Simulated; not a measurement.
# Bi2Cl4Cu2S2, r2SCAN: a self-consistent calculation at fixed positions

Program: an electronic-structure code (development build), plane waves with its own PAW datasets. The cell matches entry 1537244 of the Crystallography Open Database, at 0.997 times its volume per atom.

## Input

Lengths are in Å, energies in eV and positions fractional. Keys for the starting density, mixing and convergence are left out.

```yaml
crystal:
  lattice:
    - [3.965067, 0.0, 0.0]
    - [1.982533, -6.386665, 0.0]
    - [0.0, 0.0, -8.58848]
  atoms:
    - { symbol: Bi, position: [0.2997, 0.4006, 0.75] }
    - { symbol: Bi, position: [0.7003, 0.5994, 0.25] }
    - { symbol: Cl, position: [0.35239, 0.29522, 0.43825] }
    - { symbol: Cl, position: [0.64761, 0.70478, 0.93825] }
    - { symbol: Cl, position: [0.64761, 0.70478, 0.56175] }
    - { symbol: Cl, position: [0.35239, 0.29522, 0.06175] }
    - { symbol: Cu, position: [0.0, 0.0, 0.5] }
    - { symbol: Cu, position: [0.0, 0.0, 0.0] }
    - { symbol: S, position: [0.93727, 0.12546, 0.75] }
    - { symbol: S, position: [0.06273, 0.87454, 0.25] }
kpoints:
  mp_grid: { grid: [5, 3, 2], shift: [0.0, 0.5, 0.0] }
magnetization:
  spin_polarized: false
scf:
  occupations: { method: fermi_dirac }
  lower_state_search: "off"
hamiltonian:
  pseudopotentials: { kind: paw }
  xc: r2scan
basis:
  ecutwfc: 500
```

## Result

- Free energy: -44237.5434 eV per cell, -4423.7543 eV per atom (its zero depends on the PAW datasets)
- Energy extrapolated to zero smearing: -44237.5409 eV per cell
- Valence electrons: 108
- k-points at the start of the run: 16
- Spin: not polarised

Electrons near each atom are the smooth valence density's integral over a sphere (radii in Å: Bi 1.40, Cl 1.28, Cu 1.40, S 1.32). The spheres may overlap, only waves up to 11 Å⁻¹ are summed, and the values aren't ionic charges.

| Atom | Electrons |
|---|---|
| Bi 1 | 12.58 |
| Bi 2 | 12.58 |
| Cl 3 | 6.21 |
| Cl 4 | 6.21 |
| Cl 5 | 6.21 |
| Cl 6 | 6.21 |
| Cu 7 | 18.39 |
| Cu 8 | 18.39 |
| S 9 | 5.42 |
| S 10 | 5.42 |

Long-wave Fourier components of the smooth valence density, as its integral over the cell times exp(-iG·r), in electrons:

| h k l | d, Å | Re | Im |
|---|---|---|---|
| 0 1 0 | 6.387 | 15.5 | 0.00 |
| 0 1 1 | 5.125 | 11.7 | 0.00 |
| 0 1 -1 | 5.125 | -11.7 | 0.00 |
| 0 0 2 | 4.294 | 18.5 | 0.00 |
| 1 0 0 | 3.787 | 21.7 | 0.00 |
| 1 1 0 | 3.787 | 21.7 | 0.00 |
| 0 1 2 | 3.564 | 37.9 | 0.00 |
| 0 1 -2 | 3.564 | 37.9 | 0.00 |
| 1 0 1 | 3.465 | 9.41 | 0.00 |
| 1 0 -1 | 3.465 | -9.41 | 0.00 |
| 1 1 1 | 3.465 | -9.41 | 0.00 |
| 1 1 -1 | 3.465 | 9.41 | 0.00 |
| 0 2 0 | 3.193 | 22.3 | 0.00 |
| 0 2 1 | 2.993 | -6.72 | 0.00 |

This state isn't known to be the ground state.
